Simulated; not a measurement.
# Ga2Zr3Tb, a composed functional: a self-consistent calculation at fixed positions

Program: an electronic-structure code (development build), plane waves with its own PAW datasets. The cell is a crystal's, with a point defect. It was generated, and needn't be a real material.

## Input

Lengths are in Å, energies in eV and positions fractional. Keys for the starting density, mixing and convergence are left out.

```yaml
crystal:
  lattice:
    - [-0.008925, -0.010225, 5.450112]
    - [3.36931, -3.360218, 2.725858]
    - [3.386734, 3.368717, -2.73687]
  atoms:
    - { symbol: Ga, position: [0.279671, 0.970819, 0.999092] }
    - { symbol: Ga, position: [0.713082, 0.024318, 0.999153] }
    - { symbol: Zr, position: [0.67869, 0.495874, 0.831119] }
    - { symbol: Zr, position: [0.157054, 0.201503, 0.516125] }
    - { symbol: Zr, position: [0.368418, 0.494513, 0.202139] }
    - { symbol: Tb, position: [0.825387, 0.805836, 0.489222] }
kpoints:
  mp_grid: { grid: [4, 4, 4], shift: [0.0, 0.5, 0.5] }
magnetization:
  spin_polarized: false
scf:
  occupations: { method: fermi_dirac }
  lower_state_search: "off"
hamiltonian:
  pseudopotentials: { kind: paw }
  xc: { exchange: { slater: 0.69, rpbe: 0.31 }, correlation: lyp }
basis:
  ecutwfc: 420
```

## Result

- Free energy: -29396.8952 eV per cell, -4899.4825 eV per atom (its zero depends on the PAW datasets)
- Energy extrapolated to zero smearing: -29396.4403 eV per cell
- Valence electrons: 81
- k-points at the start of the run: 32
- Spin: not polarised

Electrons near each atom are the smooth valence density's integral over a sphere (radii in Å: Ga 1.40, Zr 1.40, Tb 1.40). The spheres may overlap, only waves up to 11 Å⁻¹ are summed, and the values aren't ionic charges.

| Atom | Electrons |
|---|---|
| Ga 1 | 12.44 |
| Ga 2 | 12.45 |
| Zr 3 | 10.03 |
| Zr 4 | 10.05 |
| Zr 5 | 10.04 |
| Tb 6 | 17.07 |

Long-wave Fourier components of the smooth valence density, as its integral over the cell times exp(-iG·r), in electrons:

| h k l | d, Å | Re | Im |
|---|---|---|---|
| 0 0 1 | 4.770 | 5.12 | -0.74 |
| 0 1 0 | 4.758 | 12.1 | 5.68 |
| 1 0 -1 | 4.249 | -8.31 | -6.53 |
| 1 1 -1 | 4.240 | 3.81 | -4.33 |
| 1 1 0 | 4.235 | -6.77 | 3.15 |
| 1 0 0 | 4.225 | -2.46 | 7.32 |
| 0 1 1 | 3.378 | 8.90 | -4.76 |
| 0 1 -1 | 3.359 | 6.12 | -5.91 |
| 2 1 -1 | 2.725 | 9.19 | -0.41 |
| 1 0 -2 | 2.647 | 15.8 | 5.56 |
| 1 1 -2 | 2.641 | -18.7 | 3.18 |
| 1 -1 -1 | 2.640 | -26.4 | 0.51 |
| 1 1 1 | 2.637 | 19.9 | -5.77 |
| 1 2 0 | 2.637 | -17.6 | -1.60 |

This state isn't known to be the ground state.
